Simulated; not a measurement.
# O8La4AuLi, r2SCAN: a self-consistent calculation at fixed positions

Program: an electronic-structure code (development build), plane waves with its own PAW datasets. The cell is disordered. It was generated, and needn't be a real material. It carries a charge of -2 e.

## Input

Lengths are in Å, energies in eV and positions fractional. Keys for the starting density, mixing and convergence are left out.

```yaml
crystal:
  lattice:
    - [6.538277, 0.492601, 1.389151]
    - [-0.385972, 6.913519, 0.397044]
    - [0.025087, 1.455265, 5.238536]
  atoms:
    - { symbol: O, position: [0.076499, 0.685891, 0.459309] }
    - { symbol: O, position: [0.629925, 0.443562, 0.528881] }
    - { symbol: O, position: [0.041905, 0.066781, 0.992074] }
    - { symbol: O, position: [0.566955, 0.532743, 0.215118] }
    - { symbol: La, position: [0.732909, 0.137464, 0.356178] }
    - { symbol: La, position: [0.186226, 0.236027, 0.48116] }
    - { symbol: La, position: [0.430976, 0.046781, 0.984656] }
    - { symbol: La, position: [0.288865, 0.61922, 0.873729] }
    - { symbol: Au, position: [0.901876, 0.851147, 0.806535] }
    - { symbol: O, position: [0.343747, 0.592558, 0.400067] }
    - { symbol: O, position: [0.778546, 0.740543, 0.379736] }
    - { symbol: O, position: [0.03661, 0.319319, 0.972509] }
    - { symbol: O, position: [0.52386, 0.808461, 0.414614] }
    - { symbol: Li, position: [0.729147, 0.517631, 0.840373] }
kpoints:
  mp_grid: { grid: [3, 3, 4], shift: [0.0, 0.5, 0.0] }
magnetization:
  spin_polarized: false
scf:
  occupations: { method: gaussian, width: 0.0827 }
  lower_state_search: "off"
hamiltonian:
  pseudopotentials: { kind: paw }
  xc: r2scan
total_charge: -2
basis:
  ecutwfc: 500
```

## Result

- Free energy: -42942.6279 eV per cell, -3067.3306 eV per atom (its zero depends on the PAW datasets)
- Energy extrapolated to zero smearing: -42942.6122 eV per cell
- Valence electrons: 116
- k-points at the start of the run: 19
- Spin: not polarised

Electrons near each atom are the smooth valence density's integral over a sphere (radii in Å: O 0.95, La 1.40, Au 1.40, Li 1.40). The spheres may overlap, only waves up to 11 Å⁻¹ are summed, and the values aren't ionic charges.

| Atom | Electrons |
|---|---|
| O 1 | 5.44 |
| O 2 | 5.49 |
| O 3 | 5.56 |
| O 4 | 5.52 |
| La 5 | 8.33 |
| La 6 | 8.33 |
| La 7 | 8.38 |
| La 8 | 8.25 |
| Au 9 | 17.94 |
| O 10 | 5.52 |
| O 11 | 5.40 |
| O 12 | 5.59 |
| O 13 | 5.56 |
| Li 14 | 2.91 |

Long-wave Fourier components of the smooth valence density, as the integral over the cell of the density times exp(-iG·r), in electrons:

| h k l | d, Å | Re | Im |
|---|---|---|---|
| 0 1 0 | 6.560 | 2.53 | 13.4 |
| 1 0 0 | 6.526 | 5.38 | 4.11 |
| 0 0 1 | 5.015 | -4.43 | 2.07 |
| 0 1 1 | 4.803 | 3.70 | 2.24 |
| 1 -1 0 | 4.733 | 19.0 | 6.00 |
| 1 1 0 | 4.527 | 5.19 | 7.99 |
| 1 0 1 | 4.498 | 10.8 | 12.1 |
| 1 1 1 | 4.260 | -12.7 | -4.32 |
| 1 0 -1 | 3.602 | 9.02 | -20.6 |
| 1 -1 -1 | 3.568 | -6.55 | -7.60 |
| 0 1 -1 | 3.478 | 16.6 | -12.8 |
| 1 -1 1 | 3.329 | 8.96 | 6.16 |
| 0 2 0 | 3.280 | -4.33 | -4.39 |
| 0 2 1 | 3.272 | -1.89 | 3.79 |

This state isn't known to be the ground state.
